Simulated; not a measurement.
# Sc2Ga2Ni4, PBE: a self-consistent calculation at fixed positions

Program: an electronic-structure code (development build), plane waves with its own PAW datasets. The cell is a slab in vacuum. It was generated, and needn't be a real material.

## Input

Lengths are in Å, energies in eV and positions fractional. Keys for the starting density, mixing and convergence are left out.

```yaml
crystal:
  lattice:
    - [4.231867, 0.0, 0.0]
    - [-2.11643, -3.661424, 0.0]
    - [0.0, 0.0, 17.725561]
  atoms:
    - { symbol: Sc, position: [0.713507, 0.295403, 0.121304] }
    - { symbol: Sc, position: [0.99995, 0.950687, 0.315565] }
    - { symbol: Ga, position: [0.025186, 0.940852, 0.02648] }
    - { symbol: Ga, position: [0.378164, 0.64635, 0.219309] }
    - { symbol: Ni, position: [0.342622, 0.59754, 0.066781] }
    - { symbol: Ni, position: [0.759226, 0.281716, 0.265268] }
    - { symbol: Ni, position: [0.055989, 0.940988, 0.170785] }
    - { symbol: Ni, position: [0.388084, 0.627009, 0.35423] }
kpoints:
  mp_grid: { grid: [5, 5, 1], shift: [0.0, 0.0, 0.0] }
magnetization:
  spin_polarized: false
scf:
  occupations: { method: fermi_dirac }
  lower_state_search: "off"
hamiltonian:
  pseudopotentials: { kind: paw }
  xc: pbe
basis:
  ecutwfc: 420
```

## Result

- Free energy: -35196.8629 eV per cell, -4399.6079 eV per atom (its zero depends on the PAW datasets)
- Energy extrapolated to zero smearing: -35196.7651 eV per cell
- Valence electrons: 120
- k-points at the start of the run: 13
- Spin: not polarised

Electrons near each atom are the smooth valence density's integral over a sphere (radii in Å: Sc 1.40, Ga 1.40, Ni 1.38). The spheres may overlap, only waves up to 11 Å⁻¹ are summed, and the values aren't ionic charges.

| Atom | Electrons |
|---|---|
| Sc 1 | 9.87 |
| Sc 2 | 9.92 |
| Ga 3 | 12.02 |
| Ga 4 | 12.44 |
| Ni 5 | 17.68 |
| Ni 6 | 17.82 |
| Ni 7 | 17.84 |
| Ni 8 | 17.57 |

Long-wave Fourier components of the smooth valence density, as the integral over the cell of the density times exp(-iG·r), in electrons:

| h k l | d, Å | Re | Im |
|---|---|---|---|
| 0 0 1 | 17.726 | 30.8 | -86.9 |
| 0 0 2 | 8.863 | -25.6 | -18.8 |
| 0 0 3 | 5.909 | 15.1 | -4.63 |
| 0 0 4 | 4.431 | 0.28 | -23.2 |
| 1 -1 0 | 3.664 | 4.95 | 16.8 |
| 1 0 0 | 3.664 | 3.57 | -13.5 |
| 0 1 0 | 3.661 | -3.52 | 16.7 |
| 1 -1 1 | 3.588 | 17.9 | -2.69 |
| 1 -1 -1 | 3.588 | -4.89 | -6.57 |
| 1 0 1 | 3.588 | 5.67 | -7.98 |
| 1 0 -1 | 3.588 | 14.6 | -6.18 |
| 0 1 1 | 3.586 | 13.4 | 7.79 |
| 0 1 -1 | 3.586 | -1.94 | 1.08 |
| 0 0 5 | 3.545 | -0.77 | -4.49 |

This state isn't known to be the ground state. Spin polarisation was switched off, and a magnetic state may lie much lower.
